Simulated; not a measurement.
# As2MoPd2, a composed functional: a self-consistent calculation at fixed positions

Program: an electronic-structure code (development build), plane waves with its own PAW datasets. The cell is a known structure type with other elements put in, at an estimated volume. It was generated, and needn't be a real material.

## Input

Lengths are in Å, energies in eV and positions fractional. Keys for the starting density, mixing and convergence are left out.

```yaml
crystal:
  lattice:
    - [4.056812, 0.0, 0.0]
    - [-2.028406, 3.513305, 0.0]
    - [0.0, 0.0, 6.832834]
  atoms:
    - { symbol: As, position: [0.3333, 0.6667, 0.2583] }
    - { symbol: As, position: [0.6667, 0.3333, 0.7417] }
    - { symbol: Mo, position: [0.0, 0.0, 0.0] }
    - { symbol: Pd, position: [0.3333, 0.6667, 0.6303] }
    - { symbol: Pd, position: [0.6667, 0.3333, 0.3697] }
kpoints:
  mp_grid: { grid: [5, 5, 3], shift: [0.0, 0.0, 0.0] }
magnetization:
  spin_polarized: false
scf:
  occupations: { method: gaussian, width: 0.0118 }
  lower_state_search: "off"
hamiltonian:
  pseudopotentials: { kind: paw }
  xc: { exchange: r2scan, correlation: pbe }
basis:
  ecutwfc: 500
```

## Result

- Free energy: -28664.5406 eV per cell, -5732.9081 eV per atom (its zero depends on the PAW datasets)
- Energy extrapolated to zero smearing: -28664.5406 eV per cell
- Valence electrons: 80
- k-points at the start of the run: 24
- Spin: not polarised

Electrons near each atom are the smooth valence density's integral over a sphere (radii in Å: As 1.40, Mo 1.40, Pd 1.40). The spheres may overlap, only waves up to 11 Å⁻¹ are summed, and the values aren't ionic charges.

| Atom | Electrons |
|---|---|
| As 1 | 14.27 |
| As 2 | 14.27 |
| Mo 3 | 12.10 |
| Pd 4 | 17.44 |
| Pd 5 | 17.44 |

Long-wave Fourier components of the smooth valence density, as its integral over the cell times exp(-iG·r), in electrons:

| h k l | d, Å | Re | Im |
|---|---|---|---|
| 0 0 1 | 6.833 | -11.6 | 0.00 |
| 0 1 0 | 3.513 | -15.1 | 0.00 |
| 1 0 0 | 3.513 | -15.1 | 0.00 |
| 1 -1 0 | 3.513 | -15.1 | 0.00 |
| 0 0 2 | 3.416 | -14.7 | 0.00 |
| 0 1 1 | 3.124 | 19.2 | 0.00 |
| 0 1 -1 | 3.124 | 14.1 | 0.00 |
| 1 0 1 | 3.124 | 14.1 | 0.00 |
| 1 0 -1 | 3.124 | 19.2 | 0.00 |
| 1 -1 1 | 3.124 | 19.2 | 0.00 |
| 1 -1 -1 | 3.124 | 14.1 | 0.00 |
| 0 1 2 | 2.449 | 30.3 | 0.00 |
| 1 0 -2 | 2.449 | 30.3 | 0.00 |
| 1 -1 2 | 2.449 | 30.3 | 0.00 |

This state isn't known to be the ground state.
